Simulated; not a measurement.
# S2TaCu, PBEsol: a self-consistent calculation at fixed positions

Program: an electronic-structure code (development build), plane waves with its own PAW datasets. The cell is a known structure type with other elements put in, at an estimated volume. It was generated, and needn't be a real material.

## Input

Lengths are in Å, energies in eV and positions fractional. Keys for the starting density, mixing and convergence are left out.

```yaml
crystal:
  lattice:
    - [3.54684914, 0.0, 0.0]
    - [-1.77342457, 3.0716635, 0.0]
    - [-1.77342457, 1.02388783, 6.25137632]
  atoms:
    - { symbol: S, position: [0.0, 0.0, 0.0] }
    - { symbol: S, position: [0.13, 0.87, 0.39] }
    - { symbol: Ta, position: [0.74, 0.26, 0.22] }
    - { symbol: Cu, position: [0.26, 0.74, 0.78], spin: 1, spin_axis: [1.0, 0.0, 0.0] }
kpoints:
  mp_grid: { grid: [6, 6, 3], shift: [0.0, 0.0, 0.0] }
magnetization:
  noncollinear: true
  spin_orbit: false
  spin_spiral: { q: [0.325, 0.076, -0.252] }
scf:
  occupations: { method: fermi_dirac }
hamiltonian:
  pseudopotentials: { kind: paw }
  xc: pbesol
basis:
  ecutwfc: 420
```

## Result

- Free energy: -18166.0342 eV per cell, -4541.5086 eV per atom (its zero depends on the PAW datasets)
- Energy extrapolated to zero smearing: -18166.0198 eV per cell
- Valence electrons: 44
- k-points at the start of the run: 56
- Spin: spinor wavefunctions, with every site's spin moment under 0.01 μB

Electrons near each atom are the smooth valence density's integral over a sphere (radii in Å: S 1.32, Ta 1.40, Cu 1.40). The spheres may overlap, only waves up to 11 Å⁻¹ are summed, and the values aren't ionic charges.

| Atom | Electrons |
|---|---|
| S 1 | 5.73 |
| S 2 | 5.90 |
| Ta 3 | 11.73 |
| Cu 4 | 18.37 |

Long-wave Fourier components of the smooth valence density, as its integral over the cell times exp(-iG·r), in electrons:

| h k l | d, Å | Re | Im |
|---|---|---|---|
| 0 0 1 | 6.251 | 6.43 | 3.58 |
| 0 0 2 | 3.126 | -16.9 | 5.63 |
| 0 1 0 | 3.031 | 3.16 | 9.85 |
| 1 -1 -1 | 3.031 | 3.16 | 9.85 |
| 1 0 0 | 3.031 | 3.16 | -9.85 |
| 0 1 1 | 2.919 | -18.3 | -1.49 |
| 1 -1 0 | 2.919 | -18.3 | -1.49 |
| 1 0 -1 | 2.919 | -18.3 | 1.49 |
| 0 1 -1 | 2.569 | 18.2 | 1.80 |
| 1 0 1 | 2.569 | 18.2 | -1.80 |
| 1 -1 -2 | 2.569 | 18.2 | 1.80 |
| 0 1 2 | 2.377 | -4.84 | -6.50 |
| 1 0 -2 | 2.377 | -4.84 | 6.50 |
| 1 -1 1 | 2.377 | -4.84 | -6.50 |

This state isn't known to be the ground state.
